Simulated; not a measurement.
# Re2Ga2Si2, a composed functional: a self-consistent calculation at fixed positions

Program: an electronic-structure code (development build), plane waves with its own PAW datasets. The cell is strained, with displaced atoms. It was generated, and needn't be a real material.

## Input

Lengths are in Å, energies in eV and positions fractional. Keys for the starting density, mixing and convergence are left out.

```yaml
crystal:
  lattice:
    - [3.139949, 0.047774, -0.080147]
    - [0.047774, 3.109585, 0.007206]
    - [-0.202085, 0.01817, 8.148681]
  atoms:
    - { symbol: Re, position: [0.813572, 0.77889, 0.734475], spin: 2.0 }
    - { symbol: Re, position: [0.235668, 0.309485, 0.257541], spin: 2.0 }
    - { symbol: Ga, position: [0.247005, 0.257537, 0.902126], spin: 0.0 }
    - { symbol: Ga, position: [0.728757, 0.726165, 0.08167], spin: 0.0 }
    - { symbol: Si, position: [0.759599, 0.676304, 0.389764], spin: 0.0 }
    - { symbol: Si, position: [0.279352, 0.210116, 0.582689], spin: 0.0 }
kpoints:
  mp_grid: { grid: [4, 4, 1], shift: [0, 0, 0] }
magnetization:
  spin_polarized: true
scf:
  occupations: { method: fermi_dirac, width: 0.0614 }
hamiltonian:
  pseudopotentials: { kind: paw }
  xc:
    exchange: pbe
    correlation: pbe
    exx: { coeff: 0.219, omega: 0.321 }
basis:
  ecutwfc: 420
```

## Result

The hybrid ran on the mesh above. Its free energy and density were then corrected to a 6×6×3 mesh, by adding the change that a PBE run showed between the two meshes.

- Free energy: -30577.4474 eV per cell, -5096.2412 eV per atom (its zero depends on the PAW datasets)
- Valence electrons: 64
- k-points at the start of the run: 10
- Spin: collinear, with every site's spin moment under 0.01 μB

Electrons near each atom are the smooth valence density's integral over a sphere (radii in Å: Re 1.40, Ga 1.40, Si 1.40). The spheres may overlap, only waves up to 11 Å⁻¹ are summed, and the values aren't ionic charges.

| Atom | Electrons |
|---|---|
| Re 1 | 14.07 |
| Re 2 | 14.27 |
| Ga 3 | 12.70 |
| Ga 4 | 12.65 |
| Si 5 | 4.30 |
| Si 6 | 3.94 |

Long-wave Fourier components of the smooth valence density, as its integral over the cell times exp(-iG·r), in electrons:

| h k l | d, Å | Re | Im |
|---|---|---|---|
| 0 0 1 | 8.141 | 13.1 | 0.54 |
| 0 0 2 | 4.070 | -10.9 | 0.12 |
| 1 0 0 | 3.136 | 3.03 | -0.75 |
| 0 1 0 | 3.108 | -3.73 | 0.29 |
| 1 0 -1 | 2.977 | 3.79 | -2.87 |
| 0 1 1 | 2.909 | -6.12 | 5.50 |
| 0 1 -1 | 2.898 | 3.34 | -5.17 |
| 1 0 1 | 2.878 | -5.75 | 3.09 |
| 0 0 3 | 2.714 | 1.61 | 0.05 |
| 1 0 -2 | 2.547 | -19.3 | 1.12 |
| 0 1 2 | 2.477 | 16.0 | 0.86 |
| 0 1 -2 | 2.464 | -14.9 | 1.22 |
| 1 0 2 | 2.426 | 11.7 | 2.61 |
| 1 1 0 | 2.242 | -25.3 | 2.58 |

This state isn't known to be the ground state.
